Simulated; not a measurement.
# In2Si2O7Se, PBE: a self-consistent calculation at fixed positions

Program: an electronic-structure code (development build), plane waves with its own PAW datasets. The cell is a crystal's, with a point defect. It was generated, and needn't be a real material.

## Input

Lengths are in Å, energies in eV and positions fractional. Keys for the starting density, mixing and convergence are left out.

```yaml
crystal:
  lattice:
    - [3.52844, 4.487571, 0.017204]
    - [3.663716, -4.591748, 0.019915]
    - [1.118403, -0.015126, -4.905905]
  atoms:
    - { symbol: In, position: [0.346724, 0.72227, 0.99149] }
    - { symbol: In, position: [0.675838, 0.272413, 0.002944] }
    - { symbol: Si, position: [0.197449, 0.201573, 0.62389] }
    - { symbol: Si, position: [0.755645, 0.775459, 0.4147] }
    - { symbol: O, position: [0.032083, 0.992467, 0.505538] }
    - { symbol: O, position: [0.388443, 0.38539, 0.308587] }
    - { symbol: O, position: [0.627176, 0.602388, 0.705916] }
    - { symbol: O, position: [0.377484, 0.098253, 0.762707] }
    - { symbol: O, position: [0.924773, 0.593295, 0.215341] }
    - { symbol: O, position: [0.578812, 0.920996, 0.254892] }
    - { symbol: O, position: [0.101915, 0.385433, 0.741957] }
    - { symbol: Se, position: [0.69483, 0.253969, 0.511443] }
kpoints:
  mp_grid: { grid: [4, 3, 4], shift: [0.0, 0.0, 0.5] }
magnetization:
  spin_polarized: false
scf:
  occupations: { method: fermi_dirac }
  lower_state_search: "off"
hamiltonian:
  pseudopotentials: { kind: paw }
  xc: pbe
basis:
  ecutwfc: 420
```

## Result

- Free energy: -21905.6693 eV per cell, -1825.4724 eV per atom (its zero depends on the PAW datasets)
- Energy extrapolated to zero smearing: -21905.6347 eV per cell
- Valence electrons: 92
- k-points at the start of the run: 24
- Spin: not polarised

Electrons near each atom are the smooth valence density's integral over a sphere (radii in Å: In 1.40, Si 1.40, O 0.95, Se 1.40). The spheres may overlap, only waves up to 11 Å⁻¹ are summed, and the values aren't ionic charges.

| Atom | Electrons |
|---|---|
| In 1 | 11.24 |
| In 2 | 11.48 |
| Si 3 | 8.09 |
| Si 4 | 5.24 |
| O 5 | 5.83 |
| O 6 | 5.64 |
| O 7 | 5.77 |
| O 8 | 5.95 |
| O 9 | 5.57 |
| O 10 | 5.77 |
| O 11 | 5.87 |
| Se 12 | 15.19 |

Long-wave Fourier components of the smooth valence density, as its integral over the cell times exp(-iG·r), in electrons:

| h k l | d, Å | Re | Im |
|---|---|---|---|
| 0 1 0 | 5.631 | -5.16 | -15.3 |
| 1 0 0 | 5.476 | -16.6 | 11.2 |
| 0 0 1 | 4.912 | -4.56 | 2.31 |
| 1 -1 0 | 4.538 | -14.9 | -5.50 |
| 0 1 1 | 4.069 | 1.36 | 12.7 |
| 1 0 1 | 4.010 | -1.22 | -8.92 |
| 1 1 0 | 3.509 | 11.3 | 1.00 |
| 0 1 -1 | 3.418 | -12.6 | 12.1 |
| 1 0 -1 | 3.382 | -12.2 | -9.78 |
| 1 -1 1 | 3.334 | -11.3 | 7.42 |
| 1 -1 -1 | 3.333 | -12.2 | 2.29 |
| 1 1 1 | 3.203 | 10.3 | -2.74 |
| 0 2 0 | 2.816 | -13.2 | 0.24 |
| 1 -2 0 | 2.808 | 11.1 | -10.1 |

This state isn't known to be the ground state.
